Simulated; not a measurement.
# NaZn4As3Ni, a composed functional: a self-consistent calculation at fixed positions

Program: an electronic-structure code (development build), plane waves with its own PAW datasets. The cell is a crystal's, with a point defect. It was generated, and needn't be a real material.

## Input

Lengths are in Å, energies in eV and positions fractional. Keys for the starting density, mixing and convergence are left out.

```yaml
crystal:
  lattice:
    - [2.172701, 3.72093, -0.091112]
    - [-1.959887, 3.598062, -0.057102]
    - [-0.160284, -2.664467, 11.407165]
  atoms:
    - { symbol: Na, position: [0.499937, 0.463791, 0.501315] }
    - { symbol: Zn, position: [0.085934, 0.058234, 0.281272] }
    - { symbol: Zn, position: [0.02333, 0.88812, 0.724562] }
    - { symbol: Zn, position: [0.303306, 0.292496, 0.911771] }
    - { symbol: Zn, position: [0.679563, 0.711367, 0.093681] }
    - { symbol: As, position: [0.214899, 0.291427, 0.683449] }
    - { symbol: As, position: [0.774042, 0.742522, 0.316278] }
    - { symbol: As, position: [0.984244, 0.959092, 0.986397] }
    - { symbol: Ni, position: [0.686054, 0.7452, 0.832509] }
kpoints:
  mp_grid: { grid: [5, 5, 2], shift: [0.0, 0.0, 0.0] }
magnetization:
  spin_polarized: false
scf:
  occupations: { method: methfessel_paxton, width: 0.0433 }
  lower_state_search: "off"
hamiltonian:
  pseudopotentials: { kind: paw }
  xc: { exchange: r2scan, correlation: pbesol }
basis:
  ecutwfc: 500
```

## Result

- Free energy: -35273.8682 eV per cell, -3919.3187 eV per atom (its zero depends on the PAW datasets)
- Energy extrapolated to zero smearing: -35273.8683 eV per cell
- Valence electrons: 120
- k-points at the start of the run: 26
- Spin: not polarised

Electrons near each atom are the smooth valence density's integral over a sphere (radii in Å: Na 1.40, Zn 1.40, As 1.40, Ni 1.38). The spheres may overlap, only waves up to 11 Å⁻¹ are summed, and the values aren't ionic charges.

| Atom | Electrons |
|---|---|
| Na 1 | 8.19 |
| Zn 2 | 11.28 |
| Zn 3 | 11.66 |
| Zn 4 | 11.68 |
| Zn 5 | 11.09 |
| As 6 | 14.41 |
| As 7 | 14.28 |
| As 8 | 14.36 |
| Ni 9 | 17.91 |

Long-wave Fourier components of the smooth valence density, as its integral over the cell times exp(-iG·r), in electrons:

| h k l | d, Å | Re | Im |
|---|---|---|---|
| 0 0 1 | 11.350 | 18.1 | 16.3 |
| 0 0 2 | 5.675 | -16.3 | 16.8 |
| 0 0 3 | 3.783 | 17.8 | 2.65 |
| 1 0 0 | 3.652 | 12.7 | 8.44 |
| 1 1 -1 | 3.647 | 3.63 | 7.56 |
| 1 0 -1 | 3.627 | -9.44 | 10.1 |
| 1 1 0 | 3.543 | -19.6 | -1.95 |
| 0 1 0 | 3.486 | 10.9 | 18.8 |
| 0 1 -1 | 3.439 | 4.54 | 14.1 |
| 1 1 -2 | 3.405 | 21.5 | 19.6 |
| 1 0 1 | 3.343 | 18.3 | 6.66 |
| 1 0 -2 | 3.287 | -3.28 | 1.36 |
| 0 1 1 | 3.235 | 18.7 | 7.77 |
| 1 1 1 | 3.167 | -20.0 | -9.45 |

This state isn't known to be the ground state.
